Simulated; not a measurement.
# In2Ag4La4, a composed functional: a self-consistent calculation at fixed positions

Program: an electronic-structure code (development build), plane waves with its own PAW datasets. The cell is a known structure type with other elements put in, then strained and with its atoms displaced. It was generated, and needn't be a real material.

## Input

Lengths are in Å, energies in eV and positions fractional. Keys for the starting density, mixing and convergence are left out.

```yaml
crystal:
  lattice:
    - [8.09889, 0.073146, -0.032676]
    - [0.073146, 8.075476, 0.026523]
    - [-0.016744, 0.013591, 4.224436]
  atoms:
    - { symbol: In, position: [0.003877, 0.990278, 0.983851] }
    - { symbol: In, position: [0.506612, 0.501338, 0.989568] }
    - { symbol: Ag, position: [0.395369, 0.870668, 0.018626] }
    - { symbol: Ag, position: [0.11665, 0.399869, 0.969489] }
    - { symbol: Ag, position: [0.613232, 0.101252, 0.999479] }
    - { symbol: Ag, position: [0.887115, 0.618102, 0.023602] }
    - { symbol: La, position: [0.165877, 0.688459, 0.502682] }
    - { symbol: La, position: [0.312176, 0.164704, 0.537117] }
    - { symbol: La, position: [0.831991, 0.319056, 0.501802] }
    - { symbol: La, position: [0.680206, 0.821394, 0.546551] }
kpoints:
  mp_grid: { grid: [3, 3, 4], shift: [0.5, 0.0, 0.5] }
magnetization:
  spin_polarized: false
scf:
  occupations: { method: fermi_dirac }
  lower_state_search: "off"
hamiltonian:
  pseudopotentials: { kind: paw }
  xc: { exchange: r2scan, correlation: pbe }
basis:
  ecutwfc: 500
```

## Result

- Free energy: -66696.3262 eV per cell, -6669.6326 eV per atom (its zero depends on the PAW datasets)
- Energy extrapolated to zero smearing: -66696.1939 eV per cell
- Valence electrons: 146
- k-points at the start of the run: 18
- Spin: not polarised

Electrons near each atom are the smooth valence density's integral over a sphere (radii in Å: In 1.40, Ag 1.40, La 1.40). The spheres may overlap, only waves up to 11 Å⁻¹ are summed, and the values aren't ionic charges.

| Atom | Electrons |
|---|---|
| In 1 | 11.42 |
| In 2 | 11.36 |
| Ag 3 | 18.22 |
| Ag 4 | 18.22 |
| Ag 5 | 18.19 |
| Ag 6 | 18.24 |
| La 7 | 8.17 |
| La 8 | 8.14 |
| La 9 | 8.14 |
| La 10 | 8.18 |

Long-wave Fourier components of the smooth valence density, as its integral over the cell times exp(-iG·r), in electrons:

| h k l | d, Å | Re | Im |
|---|---|---|---|
| 1 0 0 | 8.098 | 0.96 | 0.52 |
| 0 1 0 | 8.074 | 0.40 | 5.32 |
| 1 1 0 | 5.770 | -23.4 | 0.59 |
| 1 -1 0 | 5.667 | -22.9 | 1.66 |
| 0 0 1 | 4.224 | 55.5 | 4.02 |
| 2 0 0 | 4.049 | 14.8 | -2.18 |
| 0 2 0 | 4.037 | 13.8 | 0.79 |
| 1 0 -1 | 3.758 | -4.11 | -0.21 |
| 0 1 1 | 3.753 | 2.78 | 3.32 |
| 1 0 1 | 3.733 | -0.19 | 1.77 |
| 0 1 -1 | 3.733 | -5.07 | 3.70 |
| 2 1 0 | 3.646 | -21.1 | 2.28 |
| 1 2 0 | 3.639 | 21.8 | 0.58 |
| 2 -1 0 | 3.593 | 21.3 | -3.28 |

This state isn't known to be the ground state.
